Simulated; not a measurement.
# Ru2O4, PBE with spin-orbit coupling: a self-consistent calculation at fixed positions

Program: an electronic-structure code (development build), plane waves with its own PAW datasets. The cell matches entry 1548818 of the Crystallography Open Database, at 0.981 times its volume per atom.

## Input

Lengths are in Å, energies in eV and positions fractional. Keys for the starting density, mixing and convergence are left out.

```yaml
crystal:
  lattice:
    - [4.463633, 0.0, 0.0]
    - [0.0, 4.463633, 0.0]
    - [0.0, 0.0, 3.087051]
  atoms:
    - { symbol: Ru, position: [0.0, 0.0, 0.0], spin: 2, spin_axis: [0.0, 0.0, 1.0] }
    - { symbol: Ru, position: [0.5, 0.5, 0.5], spin: 2, spin_axis: [0.0, 0.0, 1.0] }
    - { symbol: O, position: [0.3058, 0.3058, 0.0] }
    - { symbol: O, position: [0.1942, 0.8058, 0.5] }
    - { symbol: O, position: [0.6942, 0.6942, 0.0] }
    - { symbol: O, position: [0.8058, 0.1942, 0.5] }
kpoints:
  mp_grid: { grid: [4, 4, 6], shift: [0.0, 0.0, 0.0] }
magnetization:
  noncollinear: true
  spin_orbit: true
scf:
  occupations: { method: fermi_dirac, width: 0.0593 }
hamiltonian:
  pseudopotentials: { kind: paw_fr }
  xc: pbe
basis:
  ecutwfc: 420
```

## Result

- Free energy: -14026.5086 eV per cell, -2337.7514 eV per atom (its zero depends on the PAW datasets)
- Energy extrapolated to zero smearing: -14026.4873 eV per cell
- Valence electrons: 56
- k-points at the start of the run: 24
- Spin: spinor wavefunctions, with every site's spin moment under 0.01 μB

Electrons near each atom are the smooth valence density's integral over a sphere (radii in Å: Ru 1.40, O 0.95). The spheres may overlap, only waves up to 11 Å⁻¹ are summed, and the values aren't ionic charges.

| Atom | Electrons |
|---|---|
| Ru 1 | 15.97 |
| Ru 2 | 15.97 |
| O 3 | 5.76 |
| O 4 | 5.76 |
| O 5 | 5.76 |
| O 6 | 5.76 |

Long-wave Fourier components of the smooth valence density, as its integral over the cell times exp(-iG·r), in electrons:

| h k l | d, Å | Re | Im |
|---|---|---|---|
| 1 1 0 | 3.156 | 21.9 | 0.00 |
| 1 -1 0 | 3.156 | 21.9 | 0.00 |
| 0 1 1 | 2.539 | 10.7 | 0.00 |
| 0 1 -1 | 2.539 | 10.7 | 0.00 |
| 1 0 1 | 2.539 | 10.7 | 0.00 |
| 1 0 -1 | 2.539 | 10.7 | 0.00 |
| 0 2 0 | 2.232 | 3.25 | 0.00 |
| 2 0 0 | 2.232 | 3.25 | 0.00 |
| 1 1 1 | 2.207 | -11.9 | 0.00 |
| 1 1 -1 | 2.207 | -11.9 | 0.00 |
| 1 -1 1 | 2.207 | 11.9 | 0.00 |
| 1 -1 -1 | 2.207 | 11.9 | 0.00 |
| 1 2 0 | 1.996 | 7.35 | 0.00 |
| 1 -2 0 | 1.996 | -7.35 | 0.00 |

This state isn't known to be the ground state.
